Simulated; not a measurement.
# B2Se, PBE: a self-consistent calculation at fixed positions

Program: an electronic-structure code (development build), plane waves with its own PAW datasets. The cell is a known structure type with other elements put in, then strained and with its atoms displaced. It was generated, and needn't be a real material.

## Input

Lengths are in Å, energies in eV and positions fractional. Keys for the starting density, mixing and convergence are left out.

```yaml
crystal:
  lattice:
    - [3.470121, -0.020744, 0.084065]
    - [-1.753025, 2.972581, -0.028431]
    - [0.090466, 0.016901, 3.643865]
  atoms:
    - { symbol: B, position: [0.254761, 0.730865, 0.495889] }
    - { symbol: B, position: [0.602545, 0.379683, 0.479984] }
    - { symbol: Se, position: [0.010825, 0.052929, 0.993928] }
kpoints:
  mp_grid: { grid: [6, 6, 5], shift: [0.0, 0.5, 0.0] }
magnetization:
  spin_polarized: false
scf:
  occupations: { method: fermi_dirac, width: 0.0941 }
  lower_state_search: "off"
hamiltonian:
  pseudopotentials: { kind: paw }
  xc: pbe
basis:
  ecutwfc: 420
```

## Result

- Free energy: -5777.4192 eV per cell, -1925.8064 eV per atom (its zero depends on the PAW datasets)
- Energy extrapolated to zero smearing: -5777.4037 eV per cell
- Valence electrons: 22
- k-points at the start of the run: 90
- Spin: not polarised

Electrons near each atom are the smooth valence density's integral over a sphere (radii in Å: B 1.15, Se 1.40). The spheres may overlap, only waves up to 11 Å⁻¹ are summed, and the values aren't ionic charges.

| Atom | Electrons |
|---|---|
| B 1 | 2.59 |
| B 2 | 2.56 |
| Se 3 | 14.83 |

Long-wave Fourier components of the smooth valence density, as its integral over the cell times exp(-iG·r), in electrons:

| h k l | d, Å | Re | Im |
|---|---|---|---|
| 0 0 1 | 3.640 | 8.64 | 0.21 |
| 1 -1 0 | 3.008 | 9.33 | 1.74 |
| 1 0 0 | 2.976 | 9.66 | -1.23 |
| 0 1 0 | 2.962 | 9.05 | -3.10 |
| 1 -1 1 | 2.363 | 9.24 | 3.36 |
| 1 0 1 | 2.359 | 9.71 | 0.10 |
| 0 1 1 | 2.308 | 9.07 | -2.75 |
| 0 1 -1 | 2.287 | 8.85 | -3.47 |
| 1 -1 -1 | 2.277 | 9.25 | 2.56 |
| 1 0 -1 | 2.253 | 9.18 | -0.73 |
| 0 0 2 | 1.820 | 7.83 | 0.66 |
| 2 -1 0 | 1.733 | 6.60 | 1.50 |
| 1 -2 0 | 1.725 | 5.56 | 3.93 |
| 1 1 0 | 1.707 | 6.15 | -2.53 |

This state isn't known to be the ground state.
